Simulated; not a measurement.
# Pd3Tl3Dy3, PBE: a self-consistent calculation at fixed positions

Program: an electronic-structure code (development build), plane waves with its own PAW datasets. The cell matches entry 1524359 of the Crystallography Open Database, at 0.963 times its volume per atom.

## Input

Lengths are in Å, energies in eV and positions fractional. Keys for the starting density, mixing and convergence are left out.

```yaml
crystal:
  lattice:
    - [7.62276704, 0.0, 0.0]
    - [-3.81138352, 6.60151373, 0.0]
    - [0.0, 0.0, 3.68302086]
  atoms:
    - { symbol: Pd, position: [0.0, 0.0, 0.5], spin: 1.0 }
    - { symbol: Pd, position: [0.3333, 0.6667, 0.0], spin: -1.0 }
    - { symbol: Pd, position: [0.6667, 0.3333, 0.0], spin: 1.0 }
    - { symbol: Tl, position: [0.245, 0.0, 0.0], spin: 0.0 }
    - { symbol: Tl, position: [0.755, 0.755, 0.0], spin: 0.0 }
    - { symbol: Tl, position: [0.0, 0.245, 0.0], spin: 0.0 }
    - { symbol: Dy, position: [0.585, 0.0, 0.5], spin: -5.0 }
    - { symbol: Dy, position: [0.415, 0.415, 0.5], spin: 5.0 }
    - { symbol: Dy, position: [0.0, 0.585, 0.5], spin: -5.0 }
kpoints:
  mp_grid: { grid: [3, 3, 5], shift: [0.0, 0.0, 0.0] }
magnetization:
  spin_polarized: true
scf:
  occupations: { method: fermi_dirac, width: 0.0898 }
hamiltonian:
  pseudopotentials: { kind: paw }
  xc: pbe
basis:
  ecutwfc: 420
```

## Result

- Free energy: -87071.6625 eV per cell, -9674.6292 eV per atom (its zero depends on the PAW datasets)
- Energy extrapolated to zero smearing: -87071.4230 eV per cell
- Valence electrons: 153
- k-points at the start of the run: 23 (the crystal's symmetry wasn't imposed)
- Spin: collinear
- Total spin moment of the cell: about -4.8 μB

Electrons near each atom are the smooth valence density's integral over a sphere (radii in Å: Pd 1.40, Tl 1.40, Dy 1.40). The spheres may overlap, only waves up to 11 Å⁻¹ are summed, and the values aren't ionic charges. The spin moments are the program's own, from other spheres that don't overlap.

| Atom | Electrons | Spin moment, μB |
|---|---|---|
| Pd 1 | 17.69 | 0.00 |
| Pd 2 | 17.40 | 0.00 |
| Pd 3 | 17.40 | 0.00 |
| Tl 4 | 11.56 | 0.00 |
| Tl 5 | 11.56 | 0.00 |
| Tl 6 | 11.56 | 0.00 |
| Dy 7 | 17.88 | -4.66 |
| Dy 8 | 17.87 | 4.66 |
| Dy 9 | 17.88 | -4.66 |

Long-wave Fourier components of the smooth valence density, as its integral over the cell times exp(-iG·r), in electrons:

| h k l | d, Å | Re | Im |
|---|---|---|---|
| 0 1 0 | 6.601 | -0.90 | 0.00 |
| 1 0 0 | 6.601 | -0.90 | 0.00 |
| 1 -1 0 | 6.601 | -0.92 | 0.00 |
| 1 1 0 | 3.811 | 14.8 | 10.9 |
| 1 -2 0 | 3.811 | 14.8 | 10.9 |
| 2 -1 0 | 3.811 | 14.8 | -10.9 |
| 0 0 1 | 3.683 | -4.37 | 0.00 |
| 0 2 0 | 3.301 | 18.7 | 0.00 |
| 2 0 0 | 3.301 | 18.7 | 0.00 |
| 2 -2 0 | 3.301 | 18.8 | 0.00 |
| 0 1 1 | 3.216 | -7.27 | 0.00 |
| 0 1 -1 | 3.216 | -7.27 | 0.00 |
| 1 0 1 | 3.216 | -7.27 | 0.00 |
| 1 0 -1 | 3.216 | -7.27 | 0.00 |

This state isn't known to be the ground state. An open f shell has many self-consistent states, and a run often ends in a higher one.
